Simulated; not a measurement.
# LiRhF6, PBE: a self-consistent calculation at fixed positions

Program: an electronic-structure code (development build), plane waves with its own PAW datasets. The cell matches entry 1531406 of the Crystallography Open Database, at 0.984 times its volume per atom.

## Input

Lengths are in Å, energies in eV and positions fractional. Keys for the starting density, mixing and convergence are left out.

```yaml
crystal:
  lattice:
    - [2.49640067, 1.44129647, 4.49495137]
    - [-2.49640067, 1.44129647, 4.49495137]
    - [0.0, -2.88259294, 4.49495137]
  atoms:
    - { symbol: Li, position: [0.5, 0.5, 0.5] }
    - { symbol: Rh, position: [0.0, 0.0, 0.0] }
    - { symbol: F, position: [0.2352, 0.8902, 0.6361] }
    - { symbol: F, position: [0.6361, 0.2352, 0.8902] }
    - { symbol: F, position: [0.8902, 0.6361, 0.2352] }
    - { symbol: F, position: [0.7648, 0.1098, 0.3639] }
    - { symbol: F, position: [0.3639, 0.7648, 0.1098] }
    - { symbol: F, position: [0.1098, 0.3639, 0.7648] }
kpoints:
  mp_grid: { grid: [5, 5, 5], shift: [0.5, 0.5, 0.5] }
magnetization:
  spin_polarized: false
scf:
  occupations: { method: fermi_dirac }
  lower_state_search: "off"
hamiltonian:
  pseudopotentials: { kind: paw }
  xc: pbe
basis:
  ecutwfc: 420
```

## Result

- Free energy: -11455.5813 eV per cell, -1431.9477 eV per atom (its zero depends on the PAW datasets)
- Energy extrapolated to zero smearing: -11455.4248 eV per cell
- Valence electrons: 62
- k-points at the start of the run: 23
- Spin: not polarised

Electrons near each atom are the smooth valence density's integral over a sphere (radii in Å: Li 1.40, Rh 1.40, F 0.96). The spheres may overlap, only waves up to 11 Å⁻¹ are summed, and the values aren't ionic charges.

| Atom | Electrons |
|---|---|
| Li 1 | 3.32 |
| Rh 2 | 17.69 |
| F 3 | 6.70 |
| F 4 | 6.70 |
| F 5 | 6.70 |
| F 6 | 6.70 |
| F 7 | 6.70 |
| F 8 | 6.70 |

Long-wave Fourier components of the smooth valence density, as its integral over the cell times exp(-iG·r), in electrons:

| h k l | d, Å | Re | Im |
|---|---|---|---|
| 1 1 1 | 4.495 | 13.7 | 0.00 |
| 0 0 1 | 4.117 | 13.0 | 0.00 |
| 1 0 0 | 4.117 | 13.0 | 0.00 |
| 0 1 0 | 4.117 | 13.0 | 0.00 |
| 1 0 1 | 3.640 | 18.6 | 0.00 |
| 0 1 1 | 3.640 | 18.6 | 0.00 |
| 1 1 0 | 3.640 | 18.6 | 0.00 |
| 1 1 2 | 2.659 | 7.18 | 0.00 |
| 2 1 1 | 2.659 | 7.18 | 0.00 |
| 1 2 1 | 2.659 | 7.18 | 0.00 |
| 0 1 -1 | 2.496 | -3.08 | 0.00 |
| 1 0 -1 | 2.496 | -3.08 | 0.00 |
| 1 -1 0 | 2.496 | -3.08 | 0.00 |
| 2 1 2 | 2.288 | 5.00 | 0.00 |

This state isn't known to be the ground state.
